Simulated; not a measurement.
# Sb2Cd2C2S4, PBE: a self-consistent calculation at fixed positions

Program: an electronic-structure code (development build), plane waves with its own PAW datasets. The cell is a known structure type with other elements put in, at an estimated volume. It was generated, and needn't be a real material.

## Input

Lengths are in Å, energies in eV and positions fractional. Keys for the starting density, mixing and convergence are left out.

```yaml
crystal:
  lattice:
    - [0.0, 3.614649, 0.0]
    - [5.948402, -1.807325, 0.0]
    - [0.172089, 0.0, -8.881858]
  atoms:
    - { symbol: Sb, position: [0.28673, 0.57346, 0.31185] }
    - { symbol: Sb, position: [0.71327, 0.42654, 0.68815] }
    - { symbol: Cd, position: [0.0, 0.0, 0.0] }
    - { symbol: Cd, position: [0.0, 0.0, 0.5] }
    - { symbol: C, position: [0.36487, 0.72974, 0.92411] }
    - { symbol: C, position: [0.63513, 0.27026, 0.07589] }
    - { symbol: S, position: [0.35424, 0.70848, 0.54971] }
    - { symbol: S, position: [0.64576, 0.29152, 0.45029] }
    - { symbol: S, position: [0.91539, 0.83078, 0.25877] }
    - { symbol: S, position: [0.08461, 0.16922, 0.74123] }
kpoints:
  mp_grid: { grid: [5, 3, 2], shift: [0.5, 0.5, 0.0] }
magnetization:
  spin_polarized: false
scf:
  occupations: { method: gaussian, width: 0.1019 }
  lower_state_search: "off"
hamiltonian:
  pseudopotentials: { kind: paw }
  xc: pbe
basis:
  ecutwfc: 420
```

## Result

- Free energy: -33574.6013 eV per cell, -3357.4601 eV per atom (its zero depends on the PAW datasets)
- Energy extrapolated to zero smearing: -33574.5857 eV per cell
- Valence electrons: 102
- k-points at the start of the run: 16
- Spin: not polarised

Electrons near each atom are the smooth valence density's integral over a sphere (radii in Å: Sb 1.40, Cd 1.40, C 1.06, S 1.32). The spheres may overlap, only waves up to 11 Å⁻¹ are summed, and the values aren't ionic charges.

| Atom | Electrons |
|---|---|
| Sb 1 | 13.31 |
| Sb 2 | 13.31 |
| Cd 3 | 18.79 |
| Cd 4 | 19.11 |
| C 5 | 3.04 |
| C 6 | 3.04 |
| S 7 | 5.64 |
| S 8 | 5.64 |
| S 9 | 5.63 |
| S 10 | 5.63 |

Long-wave Fourier components of the smooth valence density, as its integral over the cell times exp(-iG·r), in electrons:

| h k l | d, Å | Re | Im |
|---|---|---|---|
| 0 0 1 | 8.882 | -14.7 | 0.00 |
| 0 1 0 | 5.947 | 14.1 | 0.00 |
| 0 1 1 | 4.987 | 21.1 | 0.00 |
| 0 1 -1 | 4.898 | -2.60 | 0.00 |
| 0 0 2 | 4.441 | 18.7 | 0.00 |
| 0 1 2 | 3.592 | 30.2 | 0.00 |
| 0 1 -2 | 3.526 | 44.7 | 0.00 |
| 1 0 0 | 3.458 | 23.1 | 0.00 |
| 1 -1 0 | 3.458 | 23.1 | 0.00 |
| 1 -1 -1 | 3.229 | -8.79 | 0.00 |
| 1 0 1 | 3.229 | -8.78 | 0.00 |
| 1 0 -1 | 3.217 | 12.7 | 0.00 |
| 1 -1 1 | 3.217 | 12.7 | 0.00 |
| 0 2 0 | 2.974 | 25.9 | 0.00 |

This state isn't known to be the ground state.
